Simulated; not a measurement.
# Cd2I4, a composed functional: a self-consistent calculation at fixed positions

Program: an electronic-structure code (development build), plane waves with its own PAW datasets. The cell is strained, with displaced atoms. It was generated, and needn't be a real material.

## Input

Lengths are in Å, energies in eV and positions fractional. Keys for the starting density, mixing and convergence are left out.

```yaml
crystal:
  lattice:
    - [6.330572, 3.623328, -0.094716]
    - [-2.166516, 3.720886, 0.034799]
    - [1.977369, 3.676624, 6.892814]
  atoms:
    - { symbol: Cd, position: [0.989125, 0.988798, 0.99739] }
    - { symbol: Cd, position: [0.509508, 0.526884, 0.987413] }
    - { symbol: I, position: [0.082825, 0.41854, 0.235084] }
    - { symbol: I, position: [0.509296, 0.880514, 0.273587] }
    - { symbol: I, position: [0.447863, 0.120038, 0.728331] }
    - { symbol: I, position: [0.946729, 0.607154, 0.760484] }
kpoints:
  mp_grid: { grid: [3, 5, 3], shift: [0.5, 0.0, 0.0] }
magnetization:
  spin_polarized: false
scf:
  occupations: { method: fermi_dirac }
  lower_state_search: "off"
hamiltonian:
  pseudopotentials: { kind: paw }
  xc:
    exchange: { pbe: { weight: 1.0, kappa: 1.19, mu: 0.1745 } }
    correlation: pbesol
basis:
  ecutwfc: 420
```

## Result

- Free energy: -46405.1281 eV per cell, -7734.1880 eV per atom (its zero depends on the PAW datasets)
- Energy extrapolated to zero smearing: -46405.1280 eV per cell
- Valence electrons: 108
- k-points at the start of the run: 23
- Spin: not polarised

Electrons near each atom are the smooth valence density's integral over a sphere (radii in Å: Cd 1.40, I 1.40). The spheres may overlap, only waves up to 11 Å⁻¹ are summed, and the values aren't ionic charges.

| Atom | Electrons |
|---|---|
| Cd 1 | 18.55 |
| Cd 2 | 18.59 |
| I 3 | 15.10 |
| I 4 | 15.08 |
| I 5 | 15.09 |
| I 6 | 15.10 |

Long-wave Fourier components of the smooth valence density, as its integral over the cell times exp(-iG·r), in electrons:

| h k l | d, Å | Re | Im |
|---|---|---|---|
| 0 0 1 | 6.920 | 34.5 | 1.75 |
| 1 0 0 | 6.521 | -2.11 | -4.18 |
| 1 0 1 | 6.384 | -0.44 | 3.18 |
| 0 1 1 | 4.130 | -1.20 | 3.76 |
| 0 1 0 | 4.092 | -2.22 | 5.41 |
| 1 0 -1 | 3.945 | 10.7 | 1.49 |
| 1 0 2 | 3.854 | -1.91 | 4.23 |
| 1 -1 0 | 3.719 | 3.93 | -0.12 |
| 1 1 1 | 3.696 | 14.7 | -0.22 |
| 2 0 1 | 3.646 | 2.18 | 1.40 |
| 0 0 2 | 3.460 | -15.0 | 2.44 |
| 1 -1 -1 | 3.313 | -6.74 | -1.58 |
| 1 1 2 | 3.261 | 68.9 | 0.96 |
| 2 0 0 | 3.260 | 61.3 | 2.93 |

This state isn't known to be the ground state.
